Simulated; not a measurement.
# Lu2N6C3, r2SCAN: a self-consistent calculation at fixed positions

Program: an electronic-structure code (development build), plane waves with its own PAW datasets. The cell is strained, with displaced atoms. It was generated, and needn't be a real material.

## Input

Lengths are in Å, energies in eV and positions fractional. Keys for the starting density, mixing and convergence are left out.

```yaml
crystal:
  lattice:
    - [3.492905, 1.886633, 5.141461]
    - [-2.996253, 1.726747, 4.882298]
    - [0.10986, -3.658551, 5.028599]
  atoms:
    - { symbol: Lu, position: [0.173923, 0.169847, 0.171053] }
    - { symbol: Lu, position: [0.831492, 0.825117, 0.8289] }
    - { symbol: "N", position: [0.815349, 0.408077, 0.011599] }
    - { symbol: "N", position: [0.009526, 0.817843, 0.406481] }
    - { symbol: "N", position: [0.404447, 0.010347, 0.820224] }
    - { symbol: "N", position: [0.989704, 0.591614, 0.18189] }
    - { symbol: "N", position: [0.593865, 0.176352, 0.995445] }
    - { symbol: "N", position: [0.186197, 0.990649, 0.58709] }
    - { symbol: C, position: [0.300322, 0.997988, 0.698905] }
    - { symbol: C, position: [0.701325, 0.295941, 0.002645] }
    - { symbol: C, position: [0.995501, 0.710607, 0.296716] }
kpoints:
  mp_grid: { grid: [4, 4, 4], shift: [0.0, 0.0, 0.5] }
magnetization:
  spin_polarized: false
scf:
  occupations: { method: fermi_dirac }
  lower_state_search: "off"
hamiltonian:
  pseudopotentials: { kind: paw }
  xc: r2scan
basis:
  ecutwfc: 500
```

## Result

- Free energy: -32560.1601 eV per cell, -2960.0146 eV per atom (its zero depends on the PAW datasets)
- Energy extrapolated to zero smearing: -32560.1601 eV per cell
- Valence electrons: 92
- k-points at the start of the run: 32
- Spin: not polarised

Electrons near each atom are the smooth valence density's integral over a sphere (radii in Å: Lu 1.40, N 1.02, C 1.06). The spheres may overlap, only waves up to 11 Å⁻¹ are summed, and the values aren't ionic charges.

| Atom | Electrons |
|---|---|
| Lu 1 | 22.88 |
| Lu 2 | 22.87 |
| N 3 | 5.37 |
| N 4 | 5.48 |
| N 5 | 5.26 |
| N 6 | 5.37 |
| N 7 | 5.36 |
| N 8 | 5.31 |
| C 9 | 4.94 |
| C 10 | 5.15 |
| C 11 | 5.26 |

Long-wave Fourier components of the smooth valence density, as the integral over the cell of the density times exp(-iG·r), in electrons:

| h k l | d, Å | Re | Im |
|---|---|---|---|
| 1 0 0 | 5.442 | 26.9 | -0.28 |
| 0 0 1 | 5.146 | 26.7 | -0.46 |
| 1 1 1 | 5.005 | -30.4 | 0.07 |
| 0 1 0 | 5.005 | 26.5 | 0.41 |
| 1 0 1 | 4.568 | -23.2 | 0.53 |
| 0 1 1 | 4.398 | -23.6 | -0.58 |
| 1 1 0 | 4.397 | -23.6 | -0.03 |
| 1 0 -1 | 3.243 | 23.0 | 20.5 |
| 1 -1 0 | 3.234 | 23.1 | -22.2 |
| 2 1 1 | 3.233 | -10.6 | 0.23 |
| 1 1 2 | 3.107 | -10.3 | -0.16 |
| 0 1 -1 | 3.106 | 22.9 | -19.4 |
| 1 2 1 | 2.991 | -9.76 | 0.00 |
| 2 0 1 | 2.821 | -36.8 | -5.05 |

This state isn't known to be the ground state.
